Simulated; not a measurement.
# O4F4Sb4, r2SCAN: a self-consistent calculation at fixed positions

Program: an electronic-structure code (development build), plane waves with its own PAW datasets. The cell is strained, with displaced atoms. It was generated, and needn't be a real material.

## Input

Lengths are in Å, energies in eV and positions fractional. Keys for the starting density, mixing and convergence are left out.

```yaml
crystal:
  lattice:
    - [8.98442, -0.020723, 0.015305]
    - [-0.009573, 4.010858, -0.034706]
    - [0.009457, -0.046425, 5.625154]
  atoms:
    - { symbol: O, position: [0.061356, 0.743619, 0.083081] }
    - { symbol: O, position: [0.458158, 0.243185, 0.603996] }
    - { symbol: O, position: [0.552537, 0.758492, 0.407977] }
    - { symbol: O, position: [0.943248, 0.231169, 0.922018] }
    - { symbol: F, position: [0.264998, 0.246939, 0.060086] }
    - { symbol: F, position: [0.238565, 0.75725, 0.543973] }
    - { symbol: F, position: [0.763944, 0.239741, 0.450218] }
    - { symbol: F, position: [0.743601, 0.754481, 0.955976] }
    - { symbol: Sb, position: [0.069505, 0.249508, 0.215257] }
    - { symbol: Sb, position: [0.422778, 0.767727, 0.715807] }
    - { symbol: Sb, position: [0.57246, 0.266828, 0.280265] }
    - { symbol: Sb, position: [0.931785, 0.733096, 0.784727] }
kpoints:
  mp_grid: { grid: [2, 5, 3], shift: [0.0, 0.5, 0.5] }
magnetization:
  spin_polarized: false
scf:
  occupations: { method: methfessel_paxton, width: 0.1095 }
  lower_state_search: "off"
hamiltonian:
  pseudopotentials: { kind: paw }
  xc: r2scan
basis:
  ecutwfc: 500
```

## Result

- Free energy: -31510.4684 eV per cell, -2625.8724 eV per atom (its zero depends on the PAW datasets)
- Energy extrapolated to zero smearing: -31510.4684 eV per cell
- Valence electrons: 112
- k-points at the start of the run: 16
- Spin: not polarised

Electrons near each atom are the smooth valence density's integral over a sphere (radii in Å: O 0.95, F 0.96, Sb 1.40). The spheres may overlap, only waves up to 11 Å⁻¹ are summed, and the values aren't ionic charges.

| Atom | Electrons |
|---|---|
| O 1 | 5.78 |
| O 2 | 5.78 |
| O 3 | 5.77 |
| O 4 | 5.79 |
| F 5 | 6.75 |
| F 6 | 6.76 |
| F 7 | 6.74 |
| F 8 | 6.75 |
| Sb 9 | 13.25 |
| Sb 10 | 13.26 |
| Sb 11 | 13.14 |
| Sb 12 | 13.21 |

Long-wave Fourier components of the smooth valence density, as the integral over the cell of the density times exp(-iG·r), in electrons:

| h k l | d, Å | Re | Im |
|---|---|---|---|
| 1 0 0 | 8.984 | 0.32 | -0.22 |
| 0 0 1 | 5.625 | 0.90 | -0.74 |
| 1 0 1 | 4.774 | 24.2 | -0.18 |
| 1 0 -1 | 4.760 | 23.6 | 0.17 |
| 2 0 0 | 4.492 | 19.6 | 0.33 |
| 0 1 0 | 4.010 | 0.83 | -0.03 |
| 1 -1 0 | 3.668 | -2.39 | -1.36 |
| 1 1 0 | 3.656 | 0.30 | -0.52 |
| 2 0 1 | 3.516 | -35.1 | 1.39 |
| 2 0 -1 | 3.504 | 35.4 | -0.24 |
| 0 1 -1 | 3.292 | 32.8 | -1.60 |
| 0 1 1 | 3.240 | -33.7 | 0.90 |
| 1 -1 1 | 3.097 | 21.3 | -3.14 |
| 1 1 -1 | 3.085 | -17.8 | 2.40 |

This state isn't known to be the ground state.
